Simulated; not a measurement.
# Pd2Cl8Sb4, r2SCAN: a self-consistent calculation at fixed positions

Program: an electronic-structure code (development build), plane waves with its own PAW datasets. The cell is a slab in vacuum. It was generated, and needn't be a real material.

## Input

Lengths are in Å, energies in eV and positions fractional. Keys for the starting density, mixing and convergence are left out.

```yaml
crystal:
  lattice:
    - [4.414444, 0.0, 0.0]
    - [-0.2207, -7.01767, 0.0]
    - [0.0, 0.0, 29.68461642]
  atoms:
    - { symbol: Pd, position: [0.022073, 0.98697, 0.2913355] }
    - { symbol: Pd, position: [0.056424, 0.984221, 0.52481062] }
    - { symbol: Cl, position: [0.102665, 0.285357, 0.34504506] }
    - { symbol: Cl, position: [0.088957, 0.221006, 0.58778645] }
    - { symbol: Cl, position: [0.102861, 0.252003, 0.47154759] }
    - { symbol: Cl, position: [0.095959, 0.232623, 0.70234112] }
    - { symbol: Cl, position: [0.050449, 0.742756, 0.46896145] }
    - { symbol: Cl, position: [0.074482, 0.774226, 0.7136564] }
    - { symbol: Cl, position: [0.08013, 0.762265, 0.33986954] }
    - { symbol: Cl, position: [0.10172, 0.769715, 0.58363341] }
    - { symbol: Sb, position: [0.535779, 0.498975, 0.2863436] }
    - { symbol: Sb, position: [0.551178, 0.513608, 0.5208946] }
    - { symbol: Sb, position: [0.525486, 0.979651, 0.39923835] }
    - { symbol: Sb, position: [0.622603, 0.970735, 0.64900609] }
kpoints:
  mp_grid: { grid: [4, 3, 1], shift: [0.0, 0.5, 0.0] }
magnetization:
  spin_polarized: false
scf:
  occupations: { method: fermi_dirac, width: 0.1121 }
  lower_state_search: "off"
hamiltonian:
  pseudopotentials: { kind: paw }
  xc: r2scan
efield:
  axis: 3
  dipole_correction: true
basis:
  ecutwfc: 500
```

## Result

- Free energy: -48632.6430 eV per cell, -3473.7602 eV per atom (its zero depends on the PAW datasets)
- Energy extrapolated to zero smearing: -48632.3497 eV per cell
- Valence electrons: 152
- k-points at the start of the run: 7
- Spin: not polarised

Electrons near each atom are the smooth valence density's integral over a sphere (radii in Å: Pd 1.40, Cl 1.28, Sb 1.40). The spheres may overlap, only waves up to 11 Å⁻¹ are summed, and the values aren't ionic charges.

| Atom | Electrons |
|---|---|
| Pd 1 | 17.18 |
| Pd 2 | 17.20 |
| Cl 3 | 6.08 |
| Cl 4 | 6.11 |
| Cl 5 | 6.12 |
| Cl 6 | 6.00 |
| Cl 7 | 6.14 |
| Cl 8 | 5.99 |
| Cl 9 | 6.24 |
| Cl 10 | 6.18 |
| Sb 11 | 12.70 |
| Sb 12 | 12.64 |
| Sb 13 | 12.66 |
| Sb 14 | 12.44 |

Long-wave Fourier components of the smooth valence density, as its integral over the cell times exp(-iG·r), in electrons:

| h k l | d, Å | Re | Im |
|---|---|---|---|
| 0 0 1 | 29.685 | -98.0 | -17.5 |
| 0 0 2 | 14.842 | 4.35 | 4.77 |
| 0 0 3 | 9.895 | 22.2 | 22.0 |
| 0 0 4 | 7.421 | 19.6 | -26.4 |
| 0 1 0 | 7.018 | 34.5 | 8.10 |
| 0 1 1 | 6.829 | -23.2 | -1.60 |
| 0 1 -1 | 6.829 | -23.8 | -8.96 |
| 0 1 2 | 6.344 | -0.07 | -1.61 |
| 0 1 -2 | 6.344 | 0.38 | 3.03 |
| 0 0 5 | 5.937 | -45.5 | 7.15 |
| 0 1 3 | 5.724 | 15.8 | -2.70 |
| 0 1 -3 | 5.724 | 17.3 | 2.93 |
| 0 1 4 | 5.099 | -14.8 | 8.47 |
| 0 1 -4 | 5.099 | -18.3 | -5.02 |

This state isn't known to be the ground state.
